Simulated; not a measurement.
# RbBr2H3Ba2, a composed functional: a self-consistent calculation at fixed positions

Program: an electronic-structure code (development build), plane waves with its own PAW datasets. The cell is a stack of two films. It was generated, and needn't be a real material.

## Input

Lengths are in Å, energies in eV and positions fractional. Keys for the starting density, mixing and convergence are left out.

```yaml
crystal:
  lattice:
    - [4.690469, -0.09092, -0.013478]
    - [2.423973, -4.01134, -0.009471]
    - [-0.034265, 0.008019, 11.84855]
  atoms:
    - { symbol: Rb, position: [0.273296, 0.831093, 0.092144] }
    - { symbol: Br, position: [0.930686, 0.501452, 0.273982] }
    - { symbol: Br, position: [0.066795, 0.863621, 0.91216] }
    - { symbol: H, position: [0.396972, 0.188608, 0.704698] }
    - { symbol: H, position: [0.714696, 0.545253, 0.535004] }
    - { symbol: H, position: [0.063587, 0.85955, 0.616863] }
    - { symbol: Ba, position: [0.409106, 0.195592, 0.499793] }
    - { symbol: Ba, position: [0.73647, 0.517539, 0.734737] }
kpoints:
  mp_grid: { grid: [5, 5, 2], shift: [0.5, 0.5, 0.0] }
magnetization:
  spin_polarized: false
scf:
  occupations: { method: methfessel_paxton, width: 0.0553 }
  lower_state_search: "off"
hamiltonian:
  pseudopotentials: { kind: paw }
  xc: { exchange: r2scan, correlation: pbesol }
basis:
  ecutwfc: 500
```

## Result

- Free energy: -20888.3004 eV per cell, -2611.0375 eV per atom (its zero depends on the PAW datasets)
- Energy extrapolated to zero smearing: -20888.3004 eV per cell
- Valence electrons: 46
- k-points at the start of the run: 26
- Spin: not polarised

Electrons near each atom are the smooth valence density's integral over a sphere (radii in Å: Rb 1.40, Br 1.40, H 0.66, Ba 1.40). The spheres may overlap, only waves up to 11 Å⁻¹ are summed, and the values aren't ionic charges.

| Atom | Electrons |
|---|---|
| Rb 1 | 7.74 |
| Br 2 | 6.13 |
| Br 3 | 6.39 |
| H 4 | 0.67 |
| H 5 | 0.68 |
| H 6 | 0.61 |
| Ba 7 | 7.34 |
| Ba 8 | 7.35 |

Long-wave Fourier components of the smooth valence density, as its integral over the cell times exp(-iG·r), in electrons:

| h k l | d, Å | Re | Im |
|---|---|---|---|
| 0 0 1 | 11.848 | -0.42 | 3.30 |
| 0 0 2 | 5.924 | 0.03 | -3.12 |
| 1 1 0 | 4.106 | 0.10 | -5.57 |
| 1 0 0 | 3.967 | 2.29 | -3.15 |
| 0 1 0 | 3.964 | -2.12 | 4.10 |
| 0 0 3 | 3.950 | -2.59 | -1.25 |
| 1 1 -1 | 3.887 | 11.3 | -6.21 |
| 1 1 1 | 3.873 | 11.0 | 0.05 |
| 1 0 -1 | 3.767 | 10.4 | -2.61 |
| 0 1 -1 | 3.760 | 3.57 | 10.6 |
| 0 1 1 | 3.757 | 5.10 | 10.4 |
| 1 0 1 | 3.757 | 1.37 | -6.38 |
| 1 1 -2 | 3.384 | 7.81 | 8.29 |
| 1 1 2 | 3.366 | -0.57 | 4.41 |

This state isn't known to be the ground state.
